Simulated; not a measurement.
# CrFe, revPBE: a self-consistent calculation at fixed positions

Program: an electronic-structure code (development build), plane waves with its own PAW datasets. The cell is a known structure type with other elements put in, at an estimated volume, with no exact symmetry. It was generated, and needn't be a real material.

## Input

Lengths are in Å, energies in eV and positions fractional. Keys for the starting density, mixing and convergence are left out.

```yaml
crystal:
  lattice:
    - [2.62981776, -0.01073703, 0.01879824]
    - [-0.05407191, 2.7086029, -0.03502171]
    - [0.03181495, -0.18546927, 3.72738834]
  atoms:
    - { symbol: Cr, position: [0.995478033, 0.00314286, 0.013681725], spin: 2.52, spin_axis: [0.0, 0.0, 1.0] }
    - { symbol: Fe, position: [0.499716398, 0.502721744, 0.519200801], spin: 3.36, spin_axis: [0.86603, 0.0, -0.5] }
kpoints:
  mp_grid: { grid: [7, 7, 5], shift: [0.5, 0.5, 0.0] }
magnetization:
  noncollinear: true
  spin_orbit: false
scf:
  occupations: { method: fermi_dirac, width: 0.0268 }
hamiltonian:
  pseudopotentials: { kind: paw }
  xc: revpbe
basis:
  ecutwfc: 420
```

## Result

The moments were held by a constraint that the input above leaves out: spin_locking {"lock_directions": true}.

- Free energy: -7864.1419 eV per cell, -3932.0709 eV per atom (its zero depends on the PAW datasets)
- Energy extrapolated to zero smearing: -7864.1372 eV per cell
- Valence electrons: 30
- k-points at the start of the run: 123
- Spin: spinor wavefunctions
- Total spin moment of the cell: about (1.6, 0.0, -0.1) μB

Electrons near each atom are the smooth valence density's integral over a sphere (radii in Å: Cr 1.40, Fe 1.40). The spheres may overlap, only waves up to 11 Å⁻¹ are summed, and the values aren't ionic charges. The spin moments are the program's own, under a smooth weight round each atom that overlaps its neighbours', so an atom can show some of a neighbour's spin and they needn't add up to the total.

| Atom | Electrons | Spin moment (x, y, z), μB |
|---|---|---|
| Cr 1 | 13.45 | 0.01, 0.00, 0.76 |
| Fe 2 | 15.73 | 1.57, 0.00, -0.89 |

Long-wave Fourier components of the smooth valence density, as its integral over the cell times exp(-iG·r), in electrons:

| h k l | d, Å | Re | Im |
|---|---|---|---|
| 0 0 1 | 3.724 | -2.03 | 0.62 |
| 0 1 0 | 2.703 | -2.03 | 0.01 |
| 1 0 0 | 2.629 | -2.02 | 0.22 |
| 0 1 -1 | 2.256 | 16.7 | 1.45 |
| 1 0 1 | 2.162 | 16.0 | -1.47 |
| 1 0 -1 | 2.133 | 15.7 | 1.88 |
| 0 1 1 | 2.126 | 15.7 | -1.95 |
| 1 -1 0 | 1.907 | 14.1 | 0.45 |
| 1 1 0 | 1.863 | 13.8 | -0.07 |
| 0 0 2 | 1.862 | 13.5 | -2.89 |
| 1 -1 1 | 1.736 | -1.62 | 0.52 |
| 1 1 -1 | 1.689 | -1.60 | -0.23 |
| 1 -1 -1 | 1.661 | -1.58 | -0.25 |
| 1 1 1 | 1.645 | -1.54 | 0.51 |
